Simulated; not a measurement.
# Sc6Re2C8, PBE: a self-consistent calculation at fixed positions

Program: an electronic-structure code (development build), plane waves with its own PAW datasets. The cell is a slab in vacuum. It was generated, and needn't be a real material.

## Input

Lengths are in Å, energies in eV and positions fractional. Keys for the starting density, mixing and convergence are left out.

```yaml
crystal:
  lattice:
    - [4.623517, 0.0, 0.0]
    - [-0.147781, -6.576101, 0.0]
    - [0.0, 0.0, 15.229354]
  atoms:
    - { symbol: Sc, position: [0.43929, 0.048661, 0.047705] }
    - { symbol: Sc, position: [0.440799, 0.525679, 0.059475] }
    - { symbol: Sc, position: [0.943635, 0.040789, 0.208988] }
    - { symbol: Sc, position: [0.479472, 0.256458, 0.301371] }
    - { symbol: Sc, position: [0.986511, 0.523684, 0.207642] }
    - { symbol: Sc, position: [0.47795, 0.778874, 0.300842] }
    - { symbol: Re, position: [0.910483, 0.762258, 0.054453] }
    - { symbol: Re, position: [0.971164, 0.295992, 0.05073] }
    - { symbol: C, position: [0.595346, 0.772688, 0.158416] }
    - { symbol: C, position: [0.156981, 0.538181, 0.358743] }
    - { symbol: C, position: [0.834986, 0.55851, 0.358599] }
    - { symbol: C, position: [0.282524, 0.781641, 0.149071] }
    - { symbol: C, position: [0.172878, 0.04545, 0.355784] }
    - { symbol: C, position: [0.619541, 0.276508, 0.151797] }
    - { symbol: C, position: [0.297852, 0.285673, 0.159447] }
    - { symbol: C, position: [0.820716, 0.033946, 0.352252] }
kpoints:
  mp_grid: { grid: [4, 3, 1], shift: [0.0, 0.5, 0.0] }
magnetization:
  spin_polarized: false
scf:
  occupations: { method: fermi_dirac }
  lower_state_search: "off"
hamiltonian:
  pseudopotentials: { kind: paw }
  xc: pbe
basis:
  ecutwfc: 420
```

## Result

- Free energy: -36550.4153 eV per cell, -2284.4010 eV per atom (its zero depends on the PAW datasets)
- Energy extrapolated to zero smearing: -36550.2211 eV per cell
- Valence electrons: 128
- k-points at the start of the run: 7
- Spin: not polarised

Electrons near each atom are the smooth valence density's integral over a sphere (radii in Å: Sc 1.40, Re 1.40, C 1.06). The spheres may overlap, only waves up to 11 Å⁻¹ are summed, and the values aren't ionic charges.

| Atom | Electrons |
|---|---|
| Sc 1 | 9.72 |
| Sc 2 | 10.05 |
| Sc 3 | 9.85 |
| Sc 4 | 9.81 |
| Sc 5 | 9.87 |
| Sc 6 | 9.75 |
| Re 7 | 13.60 |
| Re 8 | 13.62 |
| C 9 | 4.10 |
| C 10 | 3.73 |
| C 11 | 3.69 |
| C 12 | 4.08 |
| C 13 | 3.62 |
| C 14 | 4.05 |
| C 15 | 4.08 |
| C 16 | 3.62 |

Long-wave Fourier components of the smooth valence density, as its integral over the cell times exp(-iG·r), in electrons:

| h k l | d, Å | Re | Im |
|---|---|---|---|
| 0 0 1 | 15.229 | 45.6 | -82.6 |
| 0 0 2 | 7.615 | -4.84 | -26.5 |
| 0 1 0 | 6.576 | -1.99 | -1.60 |
| 0 1 1 | 6.037 | -3.93 | -0.90 |
| 0 1 -1 | 6.037 | -2.51 | -1.66 |
| 0 0 3 | 5.077 | 23.0 | -21.2 |
| 0 1 2 | 4.977 | -3.12 | 3.65 |
| 0 1 -2 | 4.977 | -2.28 | -3.80 |
| 1 0 0 | 4.622 | 4.90 | 1.37 |
| 1 0 1 | 4.423 | 7.25 | 1.19 |
| 1 0 -1 | 4.423 | 6.54 | 3.26 |
| 0 1 3 | 4.018 | 2.68 | 3.29 |
| 0 1 -3 | 4.018 | 0.50 | -4.62 |
| 1 0 2 | 3.951 | 6.24 | -7.52 |

This state isn't known to be the ground state.
